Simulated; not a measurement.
# Sr2O6NH3, PBE: a self-consistent calculation at fixed positions

Program: an electronic-structure code (development build), plane waves with its own PAW datasets. The cell is strained, with displaced atoms. It was generated, and needn't be a real material.

## Input

Lengths are in Å, energies in eV and positions fractional. Keys for the starting density, mixing and convergence are left out.

```yaml
crystal:
  lattice:
    - [3.388805, 5.694204, 0.013597]
    - [-3.453059, 5.731302, 0.029276]
    - [-0.008449, 0.013338, 3.64515]
  atoms:
    - { symbol: Sr, position: [0.670631, 0.674597, 0.004623] }
    - { symbol: Sr, position: [0.335945, 0.335113, 0.0026] }
    - { symbol: O, position: [0.002743, 0.191971, 0.989352] }
    - { symbol: O, position: [0.196142, 0.814198, 0.008108] }
    - { symbol: O, position: [0.802417, 0.999655, 0.002147] }
    - { symbol: "N", position: [0.001597, 0.997038, 0.990092] }
    - { symbol: O, position: [0.453815, 0.999812, 0.493583] }
    - { symbol: O, position: [0.001178, 0.546385, 0.512161] }
    - { symbol: O, position: [0.54736, 0.455641, 0.506091] }
    - { symbol: H, position: [0.311999, 0.997267, 0.494519] }
    - { symbol: H, position: [0.990253, 0.695036, 0.502018] }
    - { symbol: H, position: [0.694812, 0.310409, 0.496139] }
kpoints:
  mp_grid: { grid: [3, 3, 5], shift: [0.5, 0.0, 0.0] }
magnetization:
  spin_polarized: false
scf:
  occupations: { method: fermi_dirac }
  lower_state_search: "off"
hamiltonian:
  pseudopotentials: { kind: paw }
  xc: pbe
basis:
  ecutwfc: 420
```

## Result

- Free energy: -10928.4091 eV per cell, -910.7008 eV per atom (its zero depends on the PAW datasets)
- Energy extrapolated to zero smearing: -10928.4091 eV per cell
- Valence electrons: 64
- k-points at the start of the run: 23
- Spin: not polarised

Electrons near each atom are the smooth valence density's integral over a sphere (radii in Å: Sr 1.40, O 0.95, N 1.02, H 0.66). The spheres may overlap, only waves up to 11 Å⁻¹ are summed, and the values aren't ionic charges.

| Atom | Electrons |
|---|---|
| Sr 1 | 8.02 |
| Sr 2 | 8.01 |
| O 3 | 5.85 |
| O 4 | 5.87 |
| O 5 | 5.84 |
| N 6 | 6.23 |
| O 7 | 5.84 |
| O 8 | 5.82 |
| O 9 | 5.79 |
| H 10 | 1.12 |
| H 11 | 1.08 |
| H 12 | 0.98 |

Long-wave Fourier components of the smooth valence density, as its integral over the cell times exp(-iG·r), in electrons:

| h k l | d, Å | Re | Im |
|---|---|---|---|
| 0 1 0 | 5.898 | 1.35 | 0.33 |
| 1 0 0 | 5.841 | 0.65 | 0.10 |
| 1 1 0 | 5.712 | 0.30 | 0.00 |
| 0 0 1 | 3.645 | 12.4 | 0.32 |
| 1 -1 0 | 3.421 | 7.55 | -1.32 |
| 1 2 0 | 3.343 | 7.44 | -2.11 |
| 2 1 0 | 3.312 | 6.54 | 0.32 |
| 0 1 1 | 3.111 | 10.9 | -0.41 |
| 1 0 -1 | 3.092 | 10.0 | -0.91 |
| 1 0 1 | 3.092 | 9.61 | 0.86 |
| 0 1 -1 | 3.090 | 9.88 | 0.53 |
| 1 1 1 | 3.083 | 9.70 | 0.28 |
| 1 1 -1 | 3.062 | 9.48 | -0.06 |
| 0 2 0 | 2.949 | 7.91 | 0.60 |

This state isn't known to be the ground state.
